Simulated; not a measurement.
# Rb2NaCrF6, r2SCAN +U: a self-consistent calculation at fixed positions

Program: an electronic-structure code (development build), plane waves with its own PAW datasets. The cell is a slab in vacuum. It was generated, and needn't be a real material.

## Input

Lengths are in Å, energies in eV and positions fractional. Keys for the starting density, mixing and convergence are left out.

```yaml
crystal:
  lattice:
    - [6.106955, 0.0, 0.0]
    - [0.059332, -6.164718, 0.0]
    - [0.0, 0.0, 13.366769]
  atoms:
    - { symbol: Rb, position: [0.388604, 0.071843, 0.101858] }
    - { symbol: Rb, position: [0.90411, 0.627653, 0.092333] }
    - { symbol: Na, position: [0.862798, 0.075788, 0.246853] }
    - { symbol: Cr, position: [0.411821, 0.592303, 0.247672] }
    - { symbol: F, position: [0.581711, 0.368753, 0.255849] }
    - { symbol: F, position: [0.853499, 0.105799, 0.067135] }
    - { symbol: F, position: [0.177878, 0.846472, 0.255872] }
    - { symbol: F, position: [0.376724, 0.626343, 0.085001] }
    - { symbol: F, position: [0.596298, 0.865412, 0.245097] }
    - { symbol: F, position: [0.201542, 0.406539, 0.241153] }
kpoints:
  mp_grid: { grid: [3, 3, 1], shift: [0.0, 0.0, 0.0] }
magnetization:
  spin_polarized: false
scf:
  occupations: { method: fermi_dirac }
  lower_state_search: "off"
hamiltonian:
  pseudopotentials: { kind: paw }
  xc: r2scan
  hubbard:
    projectors: all-electron-ortho-atomic
    sites: [{ species: Cr, l: d, u_eff: 4.52 }]
basis:
  ecutwfc: 500
```

## Result

- Free energy: -16289.7977 eV per cell, -1628.9798 eV per atom (its zero depends on the PAW datasets)
- Energy extrapolated to zero smearing: -16289.7285 eV per cell
- Valence electrons: 83
- k-points at the start of the run: 5
- Spin: not polarised

Electrons near each atom are the smooth valence density's integral over a sphere (radii in Å: Rb 1.40, Na 1.40, Cr 1.40, F 0.96). The spheres may overlap, only waves up to 11 Å⁻¹ are summed, and the values aren't ionic charges.

| Atom | Electrons |
|---|---|
| Rb 1 | 7.48 |
| Rb 2 | 7.45 |
| Na 3 | 8.31 |
| Cr 4 | 14.24 |
| F 5 | 6.80 |
| F 6 | 6.68 |
| F 7 | 6.71 |
| F 8 | 6.68 |
| F 9 | 6.74 |
| F 10 | 6.79 |

Eigenvalues of the Hubbard occupation matrices (for one spin):

- Cr 4 3d: 0.10 0.12 0.24 0.60 0.98

Long-wave Fourier components of the smooth valence density, as the integral over the cell of the density times exp(-iG·r), in electrons:

| h k l | d, Å | Re | Im |
|---|---|---|---|
| 0 0 1 | 13.367 | 26.9 | -66.3 |
| 0 0 2 | 6.683 | -34.7 | -26.0 |
| 0 1 0 | 6.165 | -2.58 | 7.55 |
| 1 0 0 | 6.107 | -11.7 | -5.50 |
| 0 1 1 | 5.598 | 8.18 | 5.64 |
| 0 1 -1 | 5.598 | -4.85 | -1.84 |
| 1 0 1 | 5.554 | -6.16 | 12.6 |
| 1 0 -1 | 5.554 | 6.37 | -11.5 |
| 0 1 2 | 4.531 | 7.78 | -5.02 |
| 0 1 -2 | 4.531 | 3.00 | -3.13 |
| 1 0 2 | 4.508 | 10.8 | 7.74 |
| 1 0 -2 | 4.508 | 12.5 | 5.76 |
| 0 0 3 | 4.456 | -2.51 | 19.6 |
| 1 1 0 | 4.359 | 20.2 | 7.24 |

This state isn't known to be the ground state. Spin polarisation was switched off, and a magnetic state may lie much lower.
